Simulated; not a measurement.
# Sb2Rb2Mn2, PBE: a self-consistent calculation at fixed positions

Program: an electronic-structure code (development build), plane waves with its own PAW datasets. The cell matches entry 1538916 of the Crystallography Open Database, at 1.019 times its volume per atom.

## Input

Lengths are in Å, energies in eV and positions fractional. Keys for the starting density, mixing and convergence are left out.

```yaml
crystal:
  lattice:
    - [4.762274, 0.0, 0.0]
    - [0.0, 4.762274, 0.0]
    - [0.0, 0.0, 8.516933]
  atoms:
    - { symbol: Sb, position: [0.0, 0.5, 0.178] }
    - { symbol: Sb, position: [0.5, 0.0, 0.822] }
    - { symbol: Rb, position: [0.0, 0.5, 0.646] }
    - { symbol: Rb, position: [0.5, 0.0, 0.354] }
    - { symbol: Mn, position: [0.0, 0.0, 0.0] }
    - { symbol: Mn, position: [0.5, 0.5, 0.0] }
kpoints:
  mp_grid: { grid: [4, 4, 2], shift: [0.5, 0.5, 0.5] }
magnetization:
  spin_polarized: false
scf:
  occupations: { method: gaussian, width: 0.2401 }
  lower_state_search: "off"
hamiltonian:
  pseudopotentials: { kind: paw }
  xc: pbe
basis:
  ecutwfc: 420
```

## Result

- Free energy: -27299.0897 eV per cell, -4549.8483 eV per atom (its zero depends on the PAW datasets)
- Energy extrapolated to zero smearing: -27298.8985 eV per cell
- Valence electrons: 78
- k-points at the start of the run: 3
- Spin: not polarised

Electrons near each atom are the smooth valence density's integral over a sphere (radii in Å: Sb 1.40, Rb 1.40, Mn 1.40). The spheres may overlap, only waves up to 11 Å⁻¹ are summed, and the values aren't ionic charges.

| Atom | Electrons |
|---|---|
| Sb 1 | 13.12 |
| Sb 2 | 13.12 |
| Rb 3 | 7.47 |
| Rb 4 | 7.47 |
| Mn 5 | 14.06 |
| Mn 6 | 14.06 |

Long-wave Fourier components of the smooth valence density, as its integral over the cell times exp(-iG·r), in electrons:

| h k l | d, Å | Re | Im |
|---|---|---|---|
| 0 0 1 | 8.517 | 31.1 | 0.00 |
| 0 0 2 | 4.258 | 7.33 | 0.00 |
| 0 1 1 | 4.157 | 0.00 | 10.9 |
| 0 1 -1 | 4.157 | 0.00 | -10.9 |
| 1 0 1 | 4.157 | 0.00 | -10.9 |
| 1 0 -1 | 4.157 | 0.00 | 10.9 |
| 1 1 0 | 3.367 | -6.90 | 0.00 |
| 1 -1 0 | 3.367 | -6.90 | 0.00 |
| 0 1 2 | 3.174 | 0.00 | 23.1 |
| 0 1 -2 | 3.174 | 0.00 | -23.1 |
| 1 0 2 | 3.174 | 0.00 | -23.1 |
| 1 0 -2 | 3.174 | 0.00 | 23.1 |
| 1 1 1 | 3.131 | 18.7 | 0.00 |
| 1 1 -1 | 3.131 | 18.7 | 0.00 |

This state isn't known to be the ground state.
